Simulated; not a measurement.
# K2OsO2Cl4Cr10Si6, r2SCAN: a self-consistent calculation at fixed positions

Program: an electronic-structure code (development build), plane waves with its own PAW datasets. The cell is a stack of two films. It was generated, and needn't be a real material.

## Input

Lengths are in Å, energies in eV and positions fractional. Keys for the starting density, mixing and convergence are left out.

```yaml
crystal:
  lattice:
    - [6.798716, 0.080633, -0.025014]
    - [-0.877094, -6.941874, 0.017208]
    - [-0.036029, -0.020705, 10.010233]
  atoms:
    - { symbol: K, position: [0.086396, 0.249304, 0.35489] }
    - { symbol: K, position: [0.598854, 0.755201, 0.351598] }
    - { symbol: Os, position: [0.092775, 0.734054, 0.102302] }
    - { symbol: O, position: [0.315976, 0.945822, 0.105306] }
    - { symbol: O, position: [0.89543, 0.513814, 0.114089] }
    - { symbol: Cl, position: [0.079412, 0.725905, 0.354066] }
    - { symbol: Cl, position: [0.851535, 0.976634, 0.11715] }
    - { symbol: Cl, position: [0.590939, 0.236096, 0.34974] }
    - { symbol: Cl, position: [0.332449, 0.496951, 0.109896] }
    - { symbol: Cr, position: [0.972799, 0.397685, 0.638931] }
    - { symbol: Cr, position: [0.067683, 0.313019, 0.850818] }
    - { symbol: Si, position: [0.474232, 0.900027, 0.63311] }
    - { symbol: Si, position: [0.554944, 0.788897, 0.84566] }
    - { symbol: Cr, position: [0.567533, 0.216023, 0.549945] }
    - { symbol: Cr, position: [0.872449, 0.630526, 0.871071] }
    - { symbol: Cr, position: [0.466018, 0.462824, 0.928425] }
    - { symbol: Cr, position: [0.172247, 0.052592, 0.615953] }
    - { symbol: Cr, position: [0.237818, 0.689991, 0.784615] }
    - { symbol: Cr, position: [0.620103, 0.587087, 0.642294] }
    - { symbol: Cr, position: [0.79281, 0.027993, 0.699113] }
    - { symbol: Cr, position: [0.41312, 0.092767, 0.848893] }
    - { symbol: Si, position: [0.922923, 0.739303, 0.605057] }
    - { symbol: Si, position: [0.325521, 0.384575, 0.669424] }
    - { symbol: Si, position: [0.085131, 0.943848, 0.893149] }
    - { symbol: Si, position: [0.733722, 0.30626, 0.811374] }
kpoints:
  mp_grid: { grid: [3, 3, 2], shift: [0.5, 0.0, 0.5] }
magnetization:
  spin_polarized: false
scf:
  occupations: { method: cold, width: 0.2313 }
  lower_state_search: "off"
hamiltonian:
  pseudopotentials: { kind: paw }
  xc: r2scan
basis:
  ecutwfc: 500
```

## Result

- Free energy: -57605.8049 eV per cell, -2304.2322 eV per atom (its zero depends on the PAW datasets)
- Energy extrapolated to zero smearing: -57605.7783 eV per cell
- Valence electrons: 238
- k-points at the start of the run: 9
- Spin: not polarised

Electrons near each atom are the smooth valence density's integral over a sphere (radii in Å: K 1.40, Os 1.40, O 0.95, Cl 1.28, Cr 1.40, Si 1.40). The spheres may overlap, only waves up to 11 Å⁻¹ are summed, and the values aren't ionic charges.

| Atom | Electrons |
|---|---|
| K 1 | 7.83 |
| K 2 | 7.83 |
| Os 3 | 14.97 |
| O 4 | 5.50 |
| O 5 | 5.54 |
| Cl 6 | 6.22 |
| Cl 7 | 6.19 |
| Cl 8 | 6.36 |
| Cl 9 | 6.39 |
| Cr 10 | 13.53 |
| Cr 11 | 13.46 |
| Si 12 | 3.83 |
| Si 13 | 3.78 |
| Cr 14 | 13.77 |
| Cr 15 | 13.37 |
| Cr 16 | 13.60 |
| Cr 17 | 13.27 |
| Cr 18 | 13.56 |
| Cr 19 | 13.64 |
| Cr 20 | 13.56 |
| Cr 21 | 13.36 |
| Si 22 | 3.51 |
| Si 23 | 3.69 |
| Si 24 | 3.48 |
| Si 25 | 3.81 |

Long-wave Fourier components of the smooth valence density, as its integral over the cell times exp(-iG·r), in electrons:

| h k l | d, Å | Re | Im |
|---|---|---|---|
| 0 0 1 | 10.010 | 8.30 | 64.5 |
| 0 1 0 | 6.931 | -13.0 | 0.83 |
| 1 0 0 | 6.735 | 11.9 | -9.08 |
| 0 1 1 | 5.709 | -0.38 | 18.3 |
| 0 1 -1 | 5.688 | -31.3 | 28.0 |
| 1 0 -1 | 5.605 | 13.0 | -16.4 |
| 1 0 1 | 5.571 | 6.90 | -23.1 |
| 1 -1 0 | 5.199 | -7.67 | -17.3 |
| 0 0 2 | 5.005 | -17.9 | -11.1 |
| 1 -1 -1 | 4.630 | 1.00 | -7.66 |
| 1 -1 1 | 4.599 | -6.24 | -5.33 |
| 1 1 0 | 4.530 | -4.25 | 3.27 |
| 1 1 -1 | 4.130 | -13.4 | 21.6 |
| 1 1 1 | 4.124 | 13.8 | 7.22 |

This state isn't known to be the ground state.
